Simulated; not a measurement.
# Bi2O, PBE: a self-consistent calculation at fixed positions

Program: an electronic-structure code (development build), plane waves with its own PAW datasets. The system is an isolated atom, molecule or cluster in a periodic box.

## Input

Lengths are in Å, energies in eV and positions fractional. Keys for the starting density, mixing and convergence are left out.

```yaml
crystal:
  lattice:
    - [8.624784, 0.0, 0.0]
    - [0.0, 11.190513, 0.0]
    - [0.0, 0.0, 9.656622]
  atoms:
    - { symbol: Bi, position: [0.469839521, 0.362116071, 0.580364173] }
    - { symbol: Bi, position: [0.471357751, 0.637883929, 0.546794857] }
    - { symbol: O, position: [0.530160479, 0.492471138, 0.419635827] }
kpoints:
  mp_grid: { grid: [1, 1, 1], shift: [0.0, 0.0, 0.0] }
magnetization:
  spin_polarized: false
scf:
  occupations: { method: gaussian, width: 0.0601 }
  lower_state_search: "off"
hamiltonian:
  pseudopotentials: { kind: paw }
  xc: pbe
basis:
  ecutwfc: 420
```

## Result

- Free energy: -25356.0508 eV per cell, -8452.0169 eV per atom (its zero depends on the PAW datasets)
- Energy extrapolated to zero smearing: -25356.0341 eV per cell
- Valence electrons: 36
- k-points at the start of the run: 1
- Spin: not polarised

Electrons near each atom are the smooth valence density's integral over a sphere (radii in Å: Bi 1.40, O 0.95). The spheres may overlap, only waves up to 11 Å⁻¹ are summed, and the values aren't ionic charges.

| Atom | Electrons |
|---|---|
| Bi 1 | 12.72 |
| Bi 2 | 12.76 |
| O 3 | 5.56 |

Long-wave Fourier components of the smooth valence density, as its integral over the cell times exp(-iG·r), in electrons:

| h k l | d, Å | Re | Im |
|---|---|---|---|
| 0 1 0 | 11.191 | -24.5 | -0.32 |
| 0 0 1 | 9.657 | -30.5 | 7.77 |
| 1 0 0 | 8.625 | -32.5 | -3.83 |
| 0 1 1 | 7.311 | 22.5 | -4.33 |
| 0 1 -1 | 7.311 | 18.9 | 3.26 |
| 1 1 0 | 6.831 | 22.2 | 2.24 |
| 1 -1 0 | 6.831 | 22.2 | 1.73 |
| 1 0 1 | 6.433 | 30.0 | -3.53 |
| 1 0 -1 | 6.433 | 25.3 | 10.2 |
| 0 2 0 | 5.595 | 2.05 | 0.57 |
| 1 1 1 | 5.577 | -22.2 | 1.71 |
| 1 1 -1 | 5.577 | -15.7 | -4.12 |
| 1 -1 1 | 5.577 | -18.8 | 1.43 |
| 1 -1 -1 | 5.577 | -18.7 | -5.88 |

This state isn't known to be the ground state.
